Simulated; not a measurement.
# Na2Sc2O4, r2SCAN: a self-consistent calculation at fixed positions

Program: an electronic-structure code (development build), plane waves with its own PAW datasets. The cell is strained, with displaced atoms. It was generated, and needn't be a real material.

## Input

Lengths are in Å, energies in eV and positions fractional. Keys for the starting density, mixing and convergence are left out.

```yaml
crystal:
  lattice:
    - [4.524424, 2.663505, -0.163628]
    - [-1.555556, 2.745629, -0.039178]
    - [-0.082883, -1.955762, 5.444516]
  atoms:
    - { symbol: Na, position: [0.243599, 0.735638, 0.482769] }
    - { symbol: Na, position: [0.72071, 0.372147, 0.480586] }
    - { symbol: Sc, position: [0.994069, 0.037864, 0.971702] }
    - { symbol: Sc, position: [0.491359, 0.524743, 0.072413] }
    - { symbol: O, position: [0.092023, 0.35156, 0.770563] }
    - { symbol: O, position: [0.661095, 0.825402, 0.79103] }
    - { symbol: O, position: [0.361892, 0.095149, 0.228062] }
    - { symbol: O, position: [0.844341, 0.679597, 0.192388] }
kpoints:
  mp_grid: { grid: [4, 6, 4], shift: [0.0, 0.0, 0.5] }
magnetization:
  spin_polarized: false
scf:
  occupations: { method: gaussian, width: 0.1254 }
  lower_state_search: "off"
hamiltonian:
  pseudopotentials: { kind: paw }
  xc: r2scan
basis:
  ecutwfc: 500
```

## Result

- Free energy: -9544.0899 eV per cell, -1193.0112 eV per atom (its zero depends on the PAW datasets)
- Energy extrapolated to zero smearing: -9544.0899 eV per cell
- Valence electrons: 64
- k-points at the start of the run: 48
- Spin: not polarised

Electrons near each atom are the smooth valence density's integral over a sphere (radii in Å: Na 1.40, Sc 1.40, O 0.95). The spheres may overlap, only waves up to 11 Å⁻¹ are summed, and the values aren't ionic charges.

| Atom | Electrons |
|---|---|
| Na 1 | 8.53 |
| Na 2 | 8.83 |
| Sc 3 | 10.58 |
| Sc 4 | 10.42 |
| O 5 | 5.77 |
| O 6 | 5.76 |
| O 7 | 5.87 |
| O 8 | 5.81 |

Long-wave Fourier components of the smooth valence density, as the integral over the cell of the density times exp(-iG·r), in electrons:

| h k l | d, Å | Re | Im |
|---|---|---|---|
| 0 0 1 | 5.389 | 5.81 | -3.81 |
| 1 0 0 | 5.126 | 0.16 | 1.87 |
| 1 0 -1 | 4.199 | 3.73 | -5.44 |
| 1 0 1 | 3.366 | 0.60 | 8.16 |
| 0 1 -1 | 3.047 | 3.81 | -2.62 |
| 0 1 0 | 3.008 | -4.11 | 3.28 |
| 1 1 -1 | 2.707 | -5.45 | 3.68 |
| 0 0 2 | 2.694 | 6.22 | -0.47 |
| 1 -1 0 | 2.653 | 4.65 | -2.13 |
| 1 0 -2 | 2.633 | 0.63 | -5.83 |
| 2 0 0 | 2.563 | -3.50 | -1.31 |
| 1 -1 1 | 2.540 | 5.88 | 6.77 |
| 1 1 0 | 2.539 | 6.32 | -6.46 |
| 2 0 -1 | 2.539 | 6.66 | 2.16 |

This state isn't known to be the ground state.
